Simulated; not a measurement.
# K2Br6Os, r2SCAN: a self-consistent calculation at fixed positions

Program: an electronic-structure code (development build), plane waves with its own PAW datasets. The cell is a crystal's, with a point defect. It was generated, and needn't be a real material.

## Input

Lengths are in Å, energies in eV and positions fractional. Keys for the starting density, mixing and convergence are left out.

```yaml
crystal:
  lattice:
    - [-0.075782, 5.083657, 5.255626]
    - [4.990942, -0.08316, 5.263004]
    - [4.993816, 5.09391, -0.086035]
  atoms:
    - { symbol: K, position: [0.264122, 0.2765, 0.173121] }
    - { symbol: K, position: [0.804175, 0.713065, 0.765013] }
    - { symbol: Br, position: [0.003875, 0.933423, 0.069141] }
    - { symbol: Br, position: [0.793899, 0.213857, 0.2551] }
    - { symbol: Br, position: [0.265095, 0.730359, 0.240683] }
    - { symbol: Os, position: [0.243977, 0.713462, 0.794621] }
    - { symbol: Br, position: [0.761226, 0.247313, 0.73994] }
    - { symbol: Br, position: [0.243566, 0.234189, 0.784827] }
    - { symbol: Br, position: [0.803074, 0.719251, 0.267402] }
kpoints:
  mp_grid: { grid: [3, 3, 3], shift: [0.0, 0.5, 0.0] }
magnetization:
  spin_polarized: false
scf:
  occupations: { method: fermi_dirac, width: 0.1225 }
  lower_state_search: "off"
hamiltonian:
  pseudopotentials: { kind: paw }
  xc: r2scan
basis:
  ecutwfc: 500
```

## Result

- Free energy: -31235.2000 eV per cell, -3470.5778 eV per atom (its zero depends on the PAW datasets)
- Energy extrapolated to zero smearing: -31235.0186 eV per cell
- Valence electrons: 76
- k-points at the start of the run: 14
- Spin: not polarised

Electrons near each atom are the smooth valence density's integral over a sphere (radii in Å: K 1.40, Br 1.40, Os 1.40). The spheres may overlap, only waves up to 11 Å⁻¹ are summed, and the values aren't ionic charges.

| Atom | Electrons |
|---|---|
| K 1 | 7.86 |
| K 2 | 7.81 |
| Br 3 | 6.54 |
| Br 4 | 6.20 |
| Br 5 | 6.18 |
| Os 6 | 14.42 |
| Br 7 | 6.00 |
| Br 8 | 6.04 |
| Br 9 | 6.22 |

Long-wave Fourier components of the smooth valence density, as the integral over the cell of the density times exp(-iG·r), in electrons:

| h k l | d, Å | Re | Im |
|---|---|---|---|
| 0 0 1 | 5.982 | 13.2 | 6.28 |
| 0 1 0 | 5.981 | -0.98 | 9.41 |
| 1 0 0 | 5.972 | 11.2 | -9.09 |
| 1 1 1 | 5.854 | 3.21 | 7.61 |
| 1 1 0 | 5.301 | 8.80 | 7.60 |
| 1 0 1 | 5.129 | 8.55 | -9.53 |
| 0 1 1 | 5.029 | -6.36 | -2.30 |
| 0 1 -1 | 3.720 | 10.6 | 4.94 |
| 1 0 -1 | 3.677 | 0.06 | -7.05 |
| 2 1 1 | 3.653 | 13.9 | -0.94 |
| 1 2 1 | 3.621 | 0.30 | 0.11 |
| 1 -1 0 | 3.618 | -0.67 | -1.38 |
| 1 1 2 | 3.565 | -1.34 | 0.97 |
| 1 1 -1 | 3.197 | 2.16 | -1.56 |

This state isn't known to be the ground state.
